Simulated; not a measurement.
# V2F4, PBE +U: a self-consistent calculation at fixed positions

Program: an electronic-structure code (development build), plane waves with its own PAW datasets. The cell is a known structure type with other elements put in, at an estimated volume. It was generated, and needn't be a real material.

## Input

Lengths are in Å, energies in eV and positions fractional. Keys for the starting density, mixing and convergence are left out.

```yaml
crystal:
  lattice:
    - [4.8751301, 0.0, 0.0]
    - [0.0, 4.8751301, 0.0]
    - [0.0, 0.0, 3.20467495]
  atoms:
    - { symbol: V, position: [0.0, 0.0, 0.0], spin: 3.0 }
    - { symbol: V, position: [0.5, 0.5, 0.5], spin: 3.0 }
    - { symbol: F, position: [0.304, 0.304, 0.0] }
    - { symbol: F, position: [0.696, 0.696, 0.0] }
    - { symbol: F, position: [0.804, 0.196, 0.5] }
    - { symbol: F, position: [0.196, 0.804, 0.5] }
kpoints:
  mp_grid: { grid: [4, 4, 6], shift: [0.5, 0.5, 0.5] }
magnetization:
  spin_polarized: true
scf:
  occupations: { method: gaussian, width: 0.0161 }
  lower_state_search: full
hamiltonian:
  pseudopotentials: { kind: paw }
  xc: pbe
  hubbard:
    projectors: all-electron-ortho-atomic
    sites: [{ species: V, l: d, u_eff: 3.59 }]
basis:
  ecutwfc: 420
```

## Result

- Free energy: -9060.0974 eV per cell, -1510.0162 eV per atom (its zero depends on the PAW datasets)
- Energy extrapolated to zero smearing: -9060.0974 eV per cell
- Valence electrons: 54
- k-points at the start of the run: 48 (the crystal's symmetry wasn't imposed)
- Spin: collinear
- Total spin moment of the cell: about 0.0 μB

Electrons near each atom are the smooth valence density's integral over a sphere (radii in Å: V 1.40, F 0.96). The spheres may overlap, only waves up to 11 Å⁻¹ are summed, and the values aren't ionic charges. The spin moments are the program's own, from other spheres that don't overlap.

| Atom | Electrons | Spin moment, μB |
|---|---|---|
| V 1 | 12.17 | -2.28 |
| V 2 | 12.17 | 2.28 |
| F 3 | 6.76 | 0.01 |
| F 4 | 6.76 | 0.01 |
| F 5 | 6.76 | -0.01 |
| F 6 | 6.76 | -0.01 |

Long-wave Fourier components of the smooth valence density, as its integral over the cell times exp(-iG·r), in electrons:

| h k l | d, Å | Re | Im |
|---|---|---|---|
| 1 1 0 | 3.447 | 20.7 | 0.00 |
| 1 -1 0 | 3.447 | 20.7 | 0.00 |
| 0 1 1 | 2.678 | 8.60 | 0.00 |
| 0 1 -1 | 2.678 | 8.60 | 0.00 |
| 1 0 1 | 2.678 | 8.60 | 0.00 |
| 1 0 -1 | 2.678 | 8.60 | 0.00 |
| 0 2 0 | 2.438 | -0.60 | 0.00 |
| 2 0 0 | 2.438 | -0.60 | 0.00 |
| 1 1 1 | 2.347 | -16.6 | 0.00 |
| 1 1 -1 | 2.347 | -16.6 | 0.00 |
| 1 -1 1 | 2.347 | 16.6 | 0.00 |
| 1 -1 -1 | 2.347 | 16.6 | 0.00 |
| 1 2 0 | 2.180 | 10.3 | 0.00 |
| 1 -2 0 | 2.180 | -10.3 | 0.00 |

This state isn't known to be the ground state.
